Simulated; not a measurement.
# SnLi2Au, r2SCAN: a self-consistent calculation at fixed positions

Program: an electronic-structure code (development build), plane waves with its own PAW datasets. The cell is a known structure type with other elements put in, then strained and with its atoms displaced. It was generated, and needn't be a real material.

## Input

Lengths are in Å, energies in eV and positions fractional. Keys for the starting density, mixing and convergence are left out.

```yaml
crystal:
  lattice:
    - [-0.087187, 3.374912, 3.339452]
    - [3.211536, 0.078242, 3.174023]
    - [3.272909, 3.270855, 0.01687]
  atoms:
    - { symbol: Sn, position: [0.99524, 0.993464, 0.010197] }
    - { symbol: Li, position: [0.245215, 0.289155, 0.264413] }
    - { symbol: Au, position: [0.745688, 0.758073, 0.730395] }
    - { symbol: Li, position: [0.452926, 0.481964, 0.571794] }
kpoints:
  mp_grid: { grid: [5, 5, 5], shift: [0.5, 0.0, 0.0] }
magnetization:
  spin_polarized: false
scf:
  occupations: { method: fermi_dirac, width: 0.0416 }
  lower_state_search: "off"
hamiltonian:
  pseudopotentials: { kind: paw }
  xc: r2scan
basis:
  ecutwfc: 500
```

## Result

- Free energy: -19614.3894 eV per cell, -4903.5973 eV per atom (its zero depends on the PAW datasets)
- Energy extrapolated to zero smearing: -19614.3874 eV per cell
- Valence electrons: 39
- k-points at the start of the run: 63
- Spin: not polarised

Electrons near each atom are the smooth valence density's integral over a sphere (radii in Å: Sn 1.40, Li 1.40, Au 1.40). The spheres may overlap, only waves up to 11 Å⁻¹ are summed, and the values aren't ionic charges.

| Atom | Electrons |
|---|---|
| Sn 1 | 12.32 |
| Li 2 | 2.73 |
| Au 3 | 17.92 |
| Li 4 | 2.72 |

Long-wave Fourier components of the smooth valence density, as the integral over the cell of the density times exp(-iG·r), in electrons:

| h k l | d, Å | Re | Im |
|---|---|---|---|
| 1 0 0 | 3.916 | 7.57 | 11.8 |
| 1 1 1 | 3.780 | 9.64 | -11.7 |
| 0 0 1 | 3.753 | 5.85 | 12.0 |
| 0 1 0 | 3.659 | 7.62 | 11.8 |
| 0 1 1 | 3.283 | -3.81 | -1.11 |
| 1 0 1 | 3.280 | -3.71 | -2.39 |
| 1 1 0 | 3.242 | -3.93 | 2.12 |
| 2 1 1 | 2.373 | 18.5 | 1.33 |
| 1 0 -1 | 2.361 | 18.0 | 1.01 |
| 1 -1 0 | 2.327 | 18.1 | 1.33 |
| 1 1 2 | 2.313 | 17.6 | 0.21 |
| 1 2 1 | 2.256 | 17.3 | -0.01 |
| 0 1 -1 | 2.244 | 17.1 | -0.21 |
| 2 0 1 | 2.019 | 5.10 | -5.73 |

This state isn't known to be the ground state.
